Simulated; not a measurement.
# ZnZr, PBE: a self-consistent calculation at fixed positions

Program: an electronic-structure code (development build), plane waves with its own PAW datasets. The cell matches entry 1540230 of the Crystallography Open Database, at 1.008 times its volume per atom.

## Input

Lengths are in Å, energies in eV and positions fractional. Keys for the starting density, mixing and convergence are left out.

```yaml
crystal:
  lattice:
    - [3.345279, 0.0, 0.0]
    - [0.0, 3.345279, 0.0]
    - [0.0, 0.0, 3.345279]
  atoms:
    - { symbol: Zn, position: [0.0, 0.0, 0.0] }
    - { symbol: Zr, position: [0.5, 0.5, 0.5] }
kpoints:
  mp_grid: { grid: [5, 5, 5], shift: [0.5, 0.5, 0.5] }
magnetization:
  spin_polarized: false
scf:
  occupations: { method: fermi_dirac }
  lower_state_search: "off"
hamiltonian:
  pseudopotentials: { kind: paw }
  xc: pbe
basis:
  ecutwfc: 420
```

## Result

- Free energy: -7503.4578 eV per cell, -3751.7289 eV per atom (its zero depends on the PAW datasets)
- Energy extrapolated to zero smearing: -7503.4417 eV per cell
- Valence electrons: 24
- k-points at the start of the run: 10
- Spin: not polarised

Electrons near each atom are the smooth valence density's integral over a sphere (radii in Å: Zn 1.40, Zr 1.40). The spheres may overlap, only waves up to 11 Å⁻¹ are summed, and the values aren't ionic charges.

| Atom | Electrons |
|---|---|
| Zn 1 | 11.45 |
| Zr 2 | 10.00 |

Long-wave Fourier components of the smooth valence density, as its integral over the cell times exp(-iG·r), in electrons:

| h k l | d, Å | Re | Im |
|---|---|---|---|
| 0 0 1 | 3.345 | 2.32 | 0.00 |
| 0 1 0 | 3.345 | 2.32 | 0.00 |
| 1 0 0 | 3.345 | 2.32 | 0.00 |
| 0 1 1 | 2.365 | 11.4 | 0.00 |
| 0 1 -1 | 2.365 | 11.4 | 0.00 |
| 1 0 1 | 2.365 | 11.4 | 0.00 |
| 1 0 -1 | 2.365 | 11.4 | 0.00 |
| 1 1 0 | 2.365 | 11.4 | 0.00 |
| 1 -1 0 | 2.365 | 11.4 | 0.00 |
| 1 1 1 | 1.931 | 3.15 | 0.00 |
| 1 1 -1 | 1.931 | 3.15 | 0.00 |
| 1 -1 1 | 1.931 | 3.15 | 0.00 |
| 1 -1 -1 | 1.931 | 3.15 | 0.00 |
| 0 0 2 | 1.673 | 7.56 | 0.00 |

This state isn't known to be the ground state.
